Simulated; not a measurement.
# Na2F2, r2SCAN: a self-consistent calculation at fixed positions

Program: an electronic-structure code (development build), plane waves with its own PAW datasets. The cell is strained, with displaced atoms. It was generated, and needn't be a real material.

## Input

Lengths are in Å, energies in eV and positions fractional. Keys for the starting density, mixing and convergence are left out.

```yaml
crystal:
  lattice:
    - [-2.362636, -0.035409, 2.324699]
    - [2.315904, 0.002895, 2.277967]
    - [0.038305, 4.707694, -0.032514]
  atoms:
    - { symbol: Na, position: [0.993245, 0.987834, 0.991619] }
    - { symbol: Na, position: [0.493036, 0.513212, 0.507928] }
    - { symbol: F, position: [0.011358, 0.993576, 0.51001] }
    - { symbol: F, position: [0.50574, 0.500973, 0.006447] }
kpoints:
  mp_grid: { grid: [5, 6, 4], shift: [0.5, 0.5, 0.0] }
magnetization:
  spin_polarized: false
scf:
  occupations: { method: fermi_dirac }
  lower_state_search: "off"
hamiltonian:
  pseudopotentials: { kind: paw }
  xc: r2scan
basis:
  ecutwfc: 500
```

## Result

- Free energy: -4602.6990 eV per cell, -1150.6747 eV per atom (its zero depends on the PAW datasets)
- Energy extrapolated to zero smearing: -4602.6990 eV per cell
- Valence electrons: 32
- k-points at the start of the run: 60
- Spin: not polarised

Electrons near each atom are the smooth valence density's integral over a sphere (radii in Å: Na 1.40, F 0.96). The spheres may overlap, only waves up to 11 Å⁻¹ are summed, and the values aren't ionic charges.

| Atom | Electrons |
|---|---|
| Na 1 | 8.43 |
| Na 2 | 8.42 |
| F 3 | 6.75 |
| F 4 | 6.75 |

Long-wave Fourier components of the smooth valence density, as its integral over the cell times exp(-iG·r), in electrons:

| h k l | d, Å | Re | Im |
|---|---|---|---|
| 0 0 1 | 4.707 | 0.01 | 0.93 |
| 1 0 0 | 3.313 | -0.01 | -0.22 |
| 0 1 0 | 3.248 | 0.00 | 1.37 |
| 1 0 -1 | 2.737 | 2.23 | 0.56 |
| 1 0 1 | 2.683 | 2.33 | 1.67 |
| 0 1 1 | 2.675 | 2.20 | 0.34 |
| 0 1 -1 | 2.671 | 2.33 | -0.78 |
| 0 0 2 | 2.353 | 21.3 | -0.94 |
| 1 -1 0 | 2.339 | 21.2 | -0.12 |
| 1 1 0 | 2.301 | 21.0 | 0.12 |
| 1 -1 -1 | 2.108 | 0.07 | -1.21 |
| 1 -1 1 | 2.081 | 0.07 | 0.12 |
| 1 1 -1 | 2.078 | -0.01 | 0.16 |
| 1 1 1 | 2.056 | -0.06 | 1.47 |

This state isn't known to be the ground state.
